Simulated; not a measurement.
# N2P2Na6, PBE: a self-consistent calculation at fixed positions

Program: an electronic-structure code (development build), plane waves with its own PAW datasets. The cell is a known structure type with other elements put in, then strained and with its atoms displaced. It was generated, and needn't be a real material.

## Input

Lengths are in Å, energies in eV and positions fractional. Keys for the starting density, mixing and convergence are left out.

```yaml
crystal:
  lattice:
    - [0.120513, 6.453804, 0.13095]
    - [5.976204, 0.120513, 0.12996]
    - [2.950573, 3.188628, -4.360939]
  atoms:
    - { symbol: "N", position: [0.016621, 0.981066, 0.965414] }
    - { symbol: "N", position: [0.484567, 0.556767, 0.001631] }
    - { symbol: P, position: [0.786257, 0.282542, 0.452077] }
    - { symbol: P, position: [0.229533, 0.769703, 0.501217] }
    - { symbol: Na, position: [0.716945, 0.206653, 0.993713] }
    - { symbol: Na, position: [0.228975, 0.274628, 0.997682] }
    - { symbol: Na, position: [0.290739, 0.794164, 0.985437] }
    - { symbol: Na, position: [0.779416, 0.698864, 0.974158] }
    - { symbol: Na, position: [0.267446, 0.250365, 0.514831] }
    - { symbol: Na, position: [0.75926, 0.790919, 0.486868] }
kpoints:
  mp_grid: { grid: [4, 4, 4], shift: [0.0, 0.0, 0.5] }
magnetization:
  spin_polarized: false
scf:
  occupations: { method: fermi_dirac }
  lower_state_search: "off"
hamiltonian:
  pseudopotentials: { kind: paw }
  xc: pbe
basis:
  ecutwfc: 420
```

## Result

- Free energy: -11191.2619 eV per cell, -1119.1262 eV per atom (its zero depends on the PAW datasets)
- Energy extrapolated to zero smearing: -11191.0810 eV per cell
- Valence electrons: 74
- k-points at the start of the run: 32
- Spin: not polarised

Electrons near each atom are the smooth valence density's integral over a sphere (radii in Å: N 1.02, P 1.39, Na 1.40). The spheres may overlap, only waves up to 11 Å⁻¹ are summed, and the values aren't ionic charges.

| Atom | Electrons |
|---|---|
| N 1 | 4.54 |
| N 2 | 4.59 |
| P 3 | 4.09 |
| P 4 | 4.08 |
| Na 5 | 8.42 |
| Na 6 | 8.42 |
| Na 7 | 9.03 |
| Na 8 | 8.74 |
| Na 9 | 8.61 |
| Na 10 | 8.46 |

Long-wave Fourier components of the smooth valence density, as its integral over the cell times exp(-iG·r), in electrons:

| h k l | d, Å | Re | Im |
|---|---|---|---|
| 1 0 0 | 5.339 | -0.22 | -0.93 |
| 1 0 1 | 5.136 | -0.31 | -0.11 |
| 0 1 0 | 5.069 | 2.50 | 1.61 |
| 0 1 1 | 4.875 | -2.26 | 2.65 |
| 0 0 1 | 4.485 | 17.6 | 2.38 |
| 1 1 1 | 4.464 | 15.6 | -4.68 |
| 1 -1 0 | 4.300 | 15.7 | -0.27 |
| 1 1 0 | 3.263 | -3.85 | 0.03 |
| 2 0 1 | 3.223 | -1.12 | -2.15 |
| 1 -1 1 | 3.109 | -3.38 | 1.09 |
| 1 -1 -1 | 3.099 | -5.14 | -1.88 |
| 1 1 2 | 3.073 | -3.61 | 2.06 |
| 0 2 1 | 2.984 | -0.75 | -8.37 |
| 2 1 1 | 2.790 | -9.36 | 0.88 |

This state isn't known to be the ground state.
